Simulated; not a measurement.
# Sc6Si6Al4, r2SCAN: a self-consistent calculation at fixed positions

Program: an electronic-structure code (development build), plane waves with its own PAW datasets. The cell is a known structure type with other elements put in, at an estimated volume. It was generated, and needn't be a real material.

## Input

Lengths are in Å, energies in eV and positions fractional. Keys for the starting density, mixing and convergence are left out.

```yaml
crystal:
  lattice:
    - [4.111635, 0.0, 0.0]
    - [2.055818, -5.005951, 0.0]
    - [0.0, 0.0, -13.352228]
  atoms:
    - { symbol: Sc, position: [0.141, 0.718, 0.75] }
    - { symbol: Sc, position: [0.859, 0.282, 0.25] }
    - { symbol: Si, position: [0.85, 0.3, 0.75] }
    - { symbol: Si, position: [0.15, 0.7, 0.25] }
    - { symbol: Si, position: [0.1203, 0.7594, 0.9596] }
    - { symbol: Si, position: [0.8797, 0.2406, 0.4596] }
    - { symbol: Si, position: [0.8797, 0.2406, 0.0404] }
    - { symbol: Si, position: [0.1203, 0.7594, 0.5404] }
    - { symbol: Sc, position: [0.417, 0.166, 0.8895] }
    - { symbol: Sc, position: [0.583, 0.834, 0.3895] }
    - { symbol: Sc, position: [0.583, 0.834, 0.1105] }
    - { symbol: Sc, position: [0.417, 0.166, 0.6105] }
    - { symbol: Al, position: [0.7099, 0.5802, 0.9055] }
    - { symbol: Al, position: [0.2901, 0.4198, 0.4055] }
    - { symbol: Al, position: [0.2901, 0.4198, 0.0945] }
    - { symbol: Al, position: [0.7099, 0.5802, 0.5945] }
kpoints:
  mp_grid: { grid: [5, 4, 2], shift: [0.5, 0.5, 0.0] }
magnetization:
  spin_polarized: false
scf:
  occupations: { method: methfessel_paxton, width: 0.1194 }
  lower_state_search: "off"
hamiltonian:
  pseudopotentials: { kind: paw }
  xc: r2scan
basis:
  ecutwfc: 500
```

## Result

- Free energy: -18848.1475 eV per cell, -1178.0092 eV per atom (its zero depends on the PAW datasets)
- Energy extrapolated to zero smearing: -18848.1444 eV per cell
- Valence electrons: 102
- k-points at the start of the run: 20
- Spin: not polarised

Electrons near each atom are the smooth valence density's integral over a sphere (radii in Å: Sc 1.40, Si 1.40, Al 1.40). The spheres may overlap, only waves up to 11 Å⁻¹ are summed, and the values aren't ionic charges.

| Atom | Electrons |
|---|---|
| Sc 1 | 9.54 |
| Sc 2 | 9.54 |
| Si 3 | 3.48 |
| Si 4 | 3.48 |
| Si 5 | 3.66 |
| Si 6 | 3.66 |
| Si 7 | 3.66 |
| Si 8 | 3.66 |
| Sc 9 | 9.56 |
| Sc 10 | 9.56 |
| Sc 11 | 9.56 |
| Sc 12 | 9.56 |
| Al 13 | 2.56 |
| Al 14 | 2.56 |
| Al 15 | 2.56 |
| Al 16 | 2.56 |

Long-wave Fourier components of the smooth valence density, as its integral over the cell times exp(-iG·r), in electrons:

| h k l | d, Å | Re | Im |
|---|---|---|---|
| 0 0 2 | 6.676 | -4.42 | 0.00 |
| 0 1 0 | 5.006 | 7.10 | 0.00 |
| 0 1 1 | 4.687 | 2.56 | 0.00 |
| 0 1 -1 | 4.687 | -2.56 | 0.00 |
| 0 1 2 | 4.005 | 5.91 | 0.00 |
| 0 1 -2 | 4.005 | 5.91 | 0.00 |
| 1 0 0 | 3.803 | -10.2 | 0.00 |
| 1 1 0 | 3.803 | -10.2 | 0.00 |
| 1 0 1 | 3.658 | 17.0 | 0.00 |
| 1 0 -1 | 3.658 | -17.0 | 0.00 |
| 1 1 1 | 3.658 | -17.0 | 0.00 |
| 1 1 -1 | 3.658 | 17.0 | 0.00 |
| 0 0 4 | 3.338 | -8.13 | 0.00 |
| 0 1 3 | 3.326 | 25.9 | 0.00 |

This state isn't known to be the ground state.
